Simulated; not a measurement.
# Li4Zn2Pb2Se8, r2SCAN: a self-consistent calculation at fixed positions

Program: an electronic-structure code (development build), plane waves with its own PAW datasets. The cell is a known structure type with other elements put in, then strained and with its atoms displaced. It was generated, and needn't be a real material.

## Input

Lengths are in Å, energies in eV and positions fractional. Keys for the starting density, mixing and convergence are left out.

```yaml
crystal:
  lattice:
    - [6.505425, -0.122357, 0.06305]
    - [-0.128681, 6.680986, 0.13725]
    - [0.07144, 0.162628, 8.473587]
  atoms:
    - { symbol: Li, position: [0.365889, 0.146137, 0.358291] }
    - { symbol: Li, position: [0.885116, 0.854455, 0.860905] }
    - { symbol: Li, position: [0.373551, 0.675732, 0.096481] }
    - { symbol: Li, position: [0.870937, 0.354827, 0.600847] }
    - { symbol: Zn, position: [0.364629, 0.695617, 0.616934] }
    - { symbol: Zn, position: [0.86967, 0.320849, 0.109789] }
    - { symbol: Pb, position: [0.866777, 0.826881, 0.349961] }
    - { symbol: Pb, position: [0.380421, 0.182811, 0.854492] }
    - { symbol: Se, position: [0.486168, 0.815366, 0.355453] }
    - { symbol: Se, position: [0.988165, 0.18873, 0.859139] }
    - { symbol: Se, position: [0.496519, 0.345737, 0.611365] }
    - { symbol: Se, position: [0.985917, 0.651584, 0.109588] }
    - { symbol: Se, position: [0.493028, 0.849384, 0.854698] }
    - { symbol: Se, position: [0.980207, 0.164515, 0.356036] }
    - { symbol: Se, position: [0.993475, 0.66929, 0.607287] }
    - { symbol: Se, position: [0.501085, 0.330282, 0.104805] }
kpoints:
  mp_grid: { grid: [3, 3, 2], shift: [0.0, 0.0, 0.5] }
magnetization:
  spin_polarized: false
scf:
  occupations: { method: fermi_dirac, width: 0.0327 }
  lower_state_search: "off"
hamiltonian:
  pseudopotentials: { kind: paw }
  xc: r2scan
basis:
  ecutwfc: 500
```

## Result

- Free energy: -75149.7892 eV per cell, -4696.8618 eV per atom (its zero depends on the PAW datasets)
- Energy extrapolated to zero smearing: -75149.7892 eV per cell
- Valence electrons: 192
- k-points at the start of the run: 9
- Spin: not polarised

Electrons near each atom are the smooth valence density's integral over a sphere (radii in Å: Li 1.40, Zn 1.40, Pb 1.40, Se 1.40). The spheres may overlap, only waves up to 11 Å⁻¹ are summed, and the values aren't ionic charges.

| Atom | Electrons |
|---|---|
| Li 1 | 2.84 |
| Li 2 | 2.90 |
| Li 3 | 2.91 |
| Li 4 | 3.08 |
| Zn 5 | 11.33 |
| Zn 6 | 11.47 |
| Pb 7 | 12.32 |
| Pb 8 | 12.36 |
| Se 9 | 15.23 |
| Se 10 | 15.19 |
| Se 11 | 15.25 |
| Se 12 | 15.22 |
| Se 13 | 15.29 |
| Se 14 | 15.29 |
| Se 15 | 15.20 |
| Se 16 | 15.20 |

Long-wave Fourier components of the smooth valence density, as its integral over the cell times exp(-iG·r), in electrons:

| h k l | d, Å | Re | Im |
|---|---|---|---|
| 0 0 1 | 8.467 | 1.14 | 0.39 |
| 0 1 0 | 6.673 | -1.13 | -0.66 |
| 1 0 0 | 6.501 | -0.42 | 2.96 |
| 0 1 1 | 5.347 | 3.37 | -23.9 |
| 1 0 1 | 5.205 | 19.2 | -15.0 |
| 0 1 -1 | 5.142 | -4.36 | -23.9 |
| 1 0 -1 | 5.109 | -17.8 | 19.8 |
| 1 -1 0 | 4.749 | -5.28 | 0.35 |
| 1 1 0 | 4.569 | 0.84 | -1.95 |
| 0 0 2 | 4.234 | -3.31 | -0.81 |
| 1 -1 -1 | 4.168 | -9.95 | -3.72 |
| 1 -1 1 | 4.117 | -6.18 | -9.26 |
| 1 1 1 | 4.092 | -9.75 | -7.67 |
| 1 1 -1 | 3.954 | -8.66 | -3.12 |

This state isn't known to be the ground state.
